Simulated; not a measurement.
# Ru2, a composed functional: a self-consistent calculation at fixed positions

Program: an electronic-structure code (development build), plane waves with its own PAW datasets. The cell is a known structure type with other elements put in, then strained and with its atoms displaced. It was generated, and needn't be a real material.

## Input

Lengths are in Å, energies in eV and positions fractional. Keys for the starting density, mixing and convergence are left out.

```yaml
crystal:
  lattice:
    - [1.354231, 2.355564, -0.040016]
    - [-1.437155, 2.40344, 0.007058]
    - [-0.076016, -0.030728, 4.3695]
  atoms:
    - { symbol: Ru, position: [0.375688, 0.370228, 0.268952] }
    - { symbol: Ru, position: [0.649778, 0.650634, 0.776595] }
kpoints:
  mp_grid: { grid: [7, 7, 4], shift: [0.5, 0.0, 0.0] }
magnetization:
  spin_polarized: false
scf:
  occupations: { method: cold, width: 0.0117 }
  lower_state_search: "off"
hamiltonian:
  pseudopotentials: { kind: paw }
  xc: { exchange: r2scan, correlation: pbe }
basis:
  ecutwfc: 500
```

## Result

- Free energy: -11779.8068 eV per cell, -5889.9034 eV per atom (its zero depends on the PAW datasets)
- Energy extrapolated to zero smearing: -11779.8068 eV per cell
- Valence electrons: 32
- k-points at the start of the run: 99
- Spin: not polarised

Electrons near each atom are the smooth valence density's integral over a sphere (radii in Å: Ru 1.40). The spheres may overlap, only waves up to 11 Å⁻¹ are summed, and the values aren't ionic charges.

| Atom | Electrons |
|---|---|
| Ru 1 | 15.27 |
| Ru 2 | 15.27 |

Long-wave Fourier components of the smooth valence density, as its integral over the cell times exp(-iG·r), in electrons:

| h k l | d, Å | Re | Im |
|---|---|---|---|
| 0 0 1 | 4.367 | 0.59 | -0.09 |
| 0 1 0 | 2.443 | -9.79 | 0.64 |
| 1 1 0 | 2.378 | -2.47 | 0.36 |
| 1 0 0 | 2.370 | -9.61 | 0.77 |
| 0 0 2 | 2.184 | -12.6 | 3.71 |
| 0 1 1 | 2.153 | -9.92 | 2.10 |
| 1 0 -1 | 2.116 | 9.31 | 0.59 |
| 0 1 -1 | 2.112 | 9.42 | 0.73 |
| 1 1 -1 | 2.102 | -12.3 | 0.03 |
| 1 1 1 | 2.076 | 11.4 | -3.40 |
| 1 0 1 | 2.052 | -9.02 | 2.05 |
| 0 1 2 | 1.647 | 4.38 | -1.61 |
| 1 0 -2 | 1.636 | 5.18 | 1.08 |
| 1 1 -2 | 1.621 | 0.98 | 0.14 |

This state isn't known to be the ground state.
